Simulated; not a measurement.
# K6Ir2, r2SCAN: a self-consistent calculation at fixed positions

Program: an electronic-structure code (development build), plane waves with its own PAW datasets. The cell is a slab in vacuum. It was generated, and needn't be a real material.

## Input

Lengths are in Å, energies in eV and positions fractional. Keys for the starting density, mixing and convergence are left out.

```yaml
crystal:
  lattice:
    - [7.000229, 0.0, 0.0]
    - [0.310899, 22.556894, 0.0]
    - [0.0, 0.0, 18.137527]
  atoms:
    - { symbol: K, position: [0.922254, 0.256107, 0.062132] }
    - { symbol: K, position: [0.884487, 0.751543, 0.04546] }
    - { symbol: K, position: [0.451571, 0.13945, 0.16172] }
    - { symbol: K, position: [0.896432, 0.345762, 0.289351] }
    - { symbol: K, position: [0.907149, 0.840743, 0.300699] }
    - { symbol: K, position: [0.441318, 0.646665, 0.15481] }
    - { symbol: Ir, position: [0.928391, 0.996247, 0.046938] }
    - { symbol: Ir, position: [0.839292, 0.500611, 0.032349] }
kpoints:
  mp_grid: { grid: [3, 1, 1], shift: [0.0, 0.5, 0.0] }
magnetization:
  spin_polarized: false
scf:
  occupations: { method: fermi_dirac }
  lower_state_search: "off"
hamiltonian:
  pseudopotentials: { kind: paw }
  xc: r2scan
basis:
  ecutwfc: 500
```

## Result

- Free energy: -33135.3357 eV per cell, -4141.9170 eV per atom (its zero depends on the PAW datasets)
- Energy extrapolated to zero smearing: -33134.8094 eV per cell
- Valence electrons: 88
- k-points at the start of the run: 2
- Spin: not polarised

Electrons near each atom are the smooth valence density's integral over a sphere (radii in Å: K 1.40, Ir 1.40). The spheres may overlap, only waves up to 11 Å⁻¹ are summed, and the values aren't ionic charges.

| Atom | Electrons |
|---|---|
| K 1 | 7.78 |
| K 2 | 7.77 |
| K 3 | 7.77 |
| K 4 | 7.77 |
| K 5 | 7.77 |
| K 6 | 7.77 |
| Ir 7 | 15.42 |
| Ir 8 | 15.41 |

Long-wave Fourier components of the smooth valence density, as its integral over the cell times exp(-iG·r), in electrons:

| h k l | d, Å | Re | Im |
|---|---|---|---|
| 0 1 0 | 22.557 | -0.18 | 0.87 |
| 0 0 1 | 18.137 | 54.2 | -45.5 |
| 0 1 1 | 14.135 | -1.55 | -0.89 |
| 0 1 -1 | 14.135 | -0.25 | 2.07 |
| 0 2 0 | 11.278 | 6.41 | 0.49 |
| 0 2 1 | 9.578 | 18.2 | -4.18 |
| 0 2 -1 | 9.578 | 15.0 | -18.3 |
| 0 0 2 | 9.069 | 20.5 | -32.3 |
| 0 1 2 | 8.414 | -3.05 | 0.15 |
| 0 1 -2 | 8.414 | -0.08 | 4.32 |
| 0 3 0 | 7.519 | 0.98 | -0.36 |
| 0 2 2 | 7.067 | 2.54 | -10.0 |
| 0 2 -2 | 7.067 | 42.5 | 0.28 |
| 1 0 0 | 7.000 | 32.8 | 32.4 |

This state isn't known to be the ground state.
